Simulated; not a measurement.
# O8W2CuTa2, a composed functional +U: a self-consistent calculation at fixed positions

Program: an electronic-structure code (development build), plane waves with its own PAW datasets. The cell is a known structure type with other elements put in, then strained and with its atoms displaced. It was generated, and needn't be a real material.

## Input

Lengths are in Å, energies in eV and positions fractional. Keys for the starting density, mixing and convergence are left out.

```yaml
crystal:
  lattice:
    - [5.190419, -0.088532, -0.015845]
    - [2.2432, 5.267068, -0.078652]
    - [0.377958, 1.968099, 5.830506]
  atoms:
    - { symbol: O, position: [0.261554, 0.292447, 0.079017] }
    - { symbol: O, position: [0.715189, 0.724571, 0.915978] }
    - { symbol: W, position: [0.282021, 0.966499, 0.338793] }
    - { symbol: W, position: [0.715795, 0.048173, 0.663765] }
    - { symbol: Cu, position: [0.482539, 0.505747, 0.997349] }
    - { symbol: O, position: [0.83973, 0.241889, 0.338351] }
    - { symbol: O, position: [0.143797, 0.789014, 0.638272] }
    - { symbol: Ta, position: [0.963636, 0.569395, 0.243255] }
    - { symbol: Ta, position: [0.047759, 0.448641, 0.7768] }
    - { symbol: O, position: [0.229013, 0.757294, 0.181923] }
    - { symbol: O, position: [0.760491, 0.248441, 0.825569] }
    - { symbol: O, position: [0.68016, 0.783526, 0.438464] }
    - { symbol: O, position: [0.334918, 0.206745, 0.560536] }
kpoints:
  mp_grid: { grid: [4, 4, 3], shift: [0.5, 0.0, 0.5] }
magnetization:
  spin_polarized: false
scf:
  occupations: { method: fermi_dirac }
  lower_state_search: "off"
hamiltonian:
  pseudopotentials: { kind: paw }
  xc:
    exchange: { pbe: { weight: 1.0, kappa: 1.194, mu: 0.2457 } }
    correlation: pbe
  hubbard:
    projectors: all-electron-ortho-atomic
    sites:
      - { species: Cu, l: d, u_eff: 4.67 }
      - { species: W, l: d, u_eff: 1.02 }
basis:
  ecutwfc: 420
```

## Result

- Free energy: -52025.1692 eV per cell, -4001.9361 eV per atom (its zero depends on the PAW datasets)
- Energy extrapolated to zero smearing: -52025.0128 eV per cell
- Valence electrons: 121
- k-points at the start of the run: 24
- Spin: not polarised

Electrons near each atom are the smooth valence density's integral over a sphere (radii in Å: O 0.95, W 1.40, Cu 1.40, Ta 1.40). The spheres may overlap, only waves up to 11 Å⁻¹ are summed, and the values aren't ionic charges.

| Atom | Electrons |
|---|---|
| O 1 | 5.84 |
| O 2 | 5.76 |
| W 3 | 12.92 |
| W 4 | 13.02 |
| Cu 5 | 18.89 |
| O 6 | 5.68 |
| O 7 | 5.73 |
| Ta 8 | 11.33 |
| Ta 9 | 11.31 |
| O 10 | 5.83 |
| O 11 | 5.80 |
| O 12 | 5.74 |
| O 13 | 5.75 |

Eigenvalues of the Hubbard occupation matrices (for one spin):

- W 3 5d: 0.31 0.33 0.37 0.50 0.57
- W 4 5d: 0.32 0.34 0.37 0.46 0.57
- Cu 5 3d: 0.95 0.98 0.99 0.99 0.99

Long-wave Fourier components of the smooth valence density, as its integral over the cell times exp(-iG·r), in electrons:

| h k l | d, Å | Re | Im |
|---|---|---|---|
| 0 0 1 | 5.858 | 5.45 | -0.23 |
| 0 1 0 | 5.048 | -12.4 | 0.74 |
| 1 0 0 | 4.798 | -2.04 | -2.06 |
| 0 1 1 | 4.585 | -23.0 | 0.17 |
| 1 1 0 | 4.410 | -0.50 | 2.53 |
| 1 1 1 | 3.931 | -2.20 | 1.56 |
| 1 0 -1 | 3.846 | 2.41 | -0.38 |
| 1 0 1 | 3.591 | -26.2 | -3.06 |
| 0 1 -1 | 3.348 | -38.0 | -0.29 |
| 1 1 -1 | 3.220 | 26.8 | 0.70 |
| 1 -1 0 | 2.963 | -2.22 | 0.77 |
| 0 1 2 | 2.959 | -9.86 | -1.69 |
| 0 0 2 | 2.929 | -1.44 | 2.20 |
| 1 -1 -1 | 2.920 | 29.8 | 4.45 |

This state isn't known to be the ground state.
